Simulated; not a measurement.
# CuCrS2, PBE: a self-consistent calculation at fixed positions

Program: an electronic-structure code (development build), plane waves with its own PAW datasets. The cell is strained, with displaced atoms. It was generated, and needn't be a real material.

## Input

Lengths are in Å, energies in eV and positions fractional. Keys for the starting density, mixing and convergence are left out.

```yaml
crystal:
  lattice:
    - [3.494824, -0.041509, -0.026454]
    - [-1.78336, 3.082383, 0.002097]
    - [-0.023394, -2.064091, 6.298598]
  atoms:
    - { symbol: Cu, position: [0.143415, 0.29474, 0.444123], spin: 1, spin_axis: [1.0, 0.0, 0.0] }
    - { symbol: Cr, position: [0.935153, 0.905757, 0.984787], spin: 3, spin_axis: [1.0, 0.0, 0.0] }
    - { symbol: S, position: [0.303671, 0.491762, 0.731861] }
    - { symbol: S, position: [0.806616, 0.590812, 0.278643] }
kpoints:
  mp_grid: { grid: [6, 6, 3], shift: [0.0, 0.0, 0.0] }
magnetization:
  noncollinear: true
  spin_orbit: false
  spin_spiral: { q: [0.0, 0.0, 0.0] }
scf:
  occupations: { method: fermi_dirac }
hamiltonian:
  pseudopotentials: { kind: paw }
  xc: pbe
basis:
  ecutwfc: 420
```

## Result

- Free energy: -11806.7807 eV per cell, -2951.6952 eV per atom (its zero depends on the PAW datasets)
- Energy extrapolated to zero smearing: -11806.7612 eV per cell
- Valence electrons: 45
- k-points at the start of the run: 56
- Spin: spinor wavefunctions

Electrons near each atom are the smooth valence density's integral over a sphere (radii in Å: Cu 1.40, Cr 1.40, S 1.32). The spheres may overlap, only waves up to 11 Å⁻¹ are summed, and the values aren't ionic charges. The spin moments are the program's own, under a smooth weight round each atom that overlaps its neighbours', so an atom can show some of a neighbour's spin and they needn't add up to the total. Each is in the spiral's frame at its atom.

| Atom | Electrons | Spin moment (x, y, z), μB |
|---|---|---|
| Cu 1 | 19.55 | -0.10, 0.00, 0.00 |
| Cr 2 | 13.04 | 2.88, 0.00, 0.00 |
| S 3 | 5.95 | -0.10, 0.00, 0.00 |
| S 4 | 5.56 | -0.05, 0.00, 0.00 |

Long-wave Fourier components of the smooth valence density, as the integral over the cell of the density times exp(-iG·r), in electrons:

| h k l | d, Å | Re | Im |
|---|---|---|---|
| 0 0 1 | 6.290 | -5.63 | -4.80 |
| 0 0 2 | 3.145 | 15.3 | 11.8 |
| 1 -1 0 | 3.031 | 19.3 | 9.99 |
| 0 1 -1 | 3.025 | 16.0 | 16.4 |
| 1 0 0 | 2.959 | 17.5 | -7.62 |
| 1 -1 1 | 2.908 | 0.44 | -14.0 |
| 0 1 0 | 2.905 | -0.96 | -7.35 |
| 1 0 -1 | 2.876 | -0.40 | 17.9 |
| 1 -1 -1 | 2.582 | 0.46 | -10.1 |
| 0 1 -2 | 2.577 | 0.29 | -4.97 |
| 1 0 1 | 2.515 | -0.81 | 9.63 |
| 1 0 -2 | 2.370 | 8.10 | -11.3 |
| 0 1 1 | 2.369 | 6.40 | 17.4 |
| 1 -1 2 | 2.369 | 6.78 | 12.8 |

This state isn't known to be the ground state.
